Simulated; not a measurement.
# Se8Ag4Er4, PBE: a self-consistent calculation at fixed positions

Program: an electronic-structure code (development build), plane waves with its own PAW datasets. The cell matches entry 2106761 of the Crystallography Open Database, at 1.014 times its volume per atom.

## Input

Lengths are in Å, energies in eV and positions fractional. Keys for the starting density, mixing and convergence are left out.

```yaml
crystal:
  lattice:
    - [6.912432, 0.0, 0.0]
    - [0.0, 13.855006, 0.0]
    - [0.0, 0.0, 4.199705]
  atoms:
    - { symbol: Se, position: [0.085, 0.227, 0.73] }
    - { symbol: Se, position: [0.415, 0.773, 0.23] }
    - { symbol: Se, position: [0.585, 0.273, 0.27] }
    - { symbol: Se, position: [0.915, 0.727, 0.77] }
    - { symbol: Ag, position: [0.296, 0.3794, 0.002] }
    - { symbol: Ag, position: [0.204, 0.6206, 0.502] }
    - { symbol: Ag, position: [0.796, 0.1206, 0.998] }
    - { symbol: Ag, position: [0.704, 0.8794, 0.498] }
    - { symbol: Se, position: [0.4846, 0.0267, 0.728] }
    - { symbol: Se, position: [0.0154, 0.9733, 0.228] }
    - { symbol: Se, position: [0.9846, 0.4733, 0.272] }
    - { symbol: Se, position: [0.5154, 0.5267, 0.772] }
    - { symbol: Er, position: [0.2903, 0.1294, 0.2303] }
    - { symbol: Er, position: [0.2097, 0.8706, 0.7303] }
    - { symbol: Er, position: [0.7903, 0.3706, 0.7697] }
    - { symbol: Er, position: [0.7097, 0.6294, 0.2697] }
kpoints:
  mp_grid: { grid: [3, 2, 4], shift: [0.0, 0.0, 0.0] }
magnetization:
  spin_polarized: false
scf:
  occupations: { method: fermi_dirac }
  lower_state_search: "off"
hamiltonian:
  pseudopotentials: { kind: paw }
  xc: pbe
basis:
  ecutwfc: 420
```

## Result

- Free energy: -122476.3580 eV per cell, -7654.7724 eV per atom (its zero depends on the PAW datasets)
- Energy extrapolated to zero smearing: -122475.2053 eV per cell
- Valence electrons: 292
- k-points at the start of the run: 12
- Spin: not polarised

Electrons near each atom are the smooth valence density's integral over a sphere (radii in Å: Se 1.40, Ag 1.40, Er 1.40). The spheres may overlap, only waves up to 11 Å⁻¹ are summed, and the values aren't ionic charges.

| Atom | Electrons |
|---|---|
| Se 1 | 15.05 |
| Se 2 | 15.05 |
| Se 3 | 15.05 |
| Se 4 | 15.05 |
| Ag 5 | 17.92 |
| Ag 6 | 17.92 |
| Ag 7 | 17.92 |
| Ag 8 | 17.92 |
| Se 9 | 15.06 |
| Se 10 | 15.06 |
| Se 11 | 15.06 |
| Se 12 | 15.06 |
| Er 13 | 19.94 |
| Er 14 | 19.94 |
| Er 15 | 19.94 |
| Er 16 | 19.94 |

Long-wave Fourier components of the smooth valence density, as its integral over the cell times exp(-iG·r), in electrons:

| h k l | d, Å | Re | Im |
|---|---|---|---|
| 0 2 0 | 6.928 | -1.36 | 0.00 |
| 1 1 0 | 6.185 | 0.00 | -14.0 |
| 1 -1 0 | 6.185 | 0.00 | -14.0 |
| 1 2 0 | 4.893 | 0.00 | 4.46 |
| 1 -2 0 | 4.893 | 0.00 | -4.46 |
| 0 1 1 | 4.019 | 0.00 | -39.5 |
| 0 1 -1 | 4.019 | 0.00 | -39.5 |
| 1 3 0 | 3.840 | 0.00 | 19.2 |
| 1 -3 0 | 3.840 | 0.00 | 19.2 |
| 0 2 1 | 3.591 | -33.5 | 0.00 |
| 0 2 -1 | 3.591 | 33.5 | 0.00 |
| 1 0 1 | 3.589 | 0.00 | 9.79 |
| 1 0 -1 | 3.589 | 0.00 | -9.79 |
| 1 1 1 | 3.474 | 15.9 | 20.0 |

This state isn't known to be the ground state.
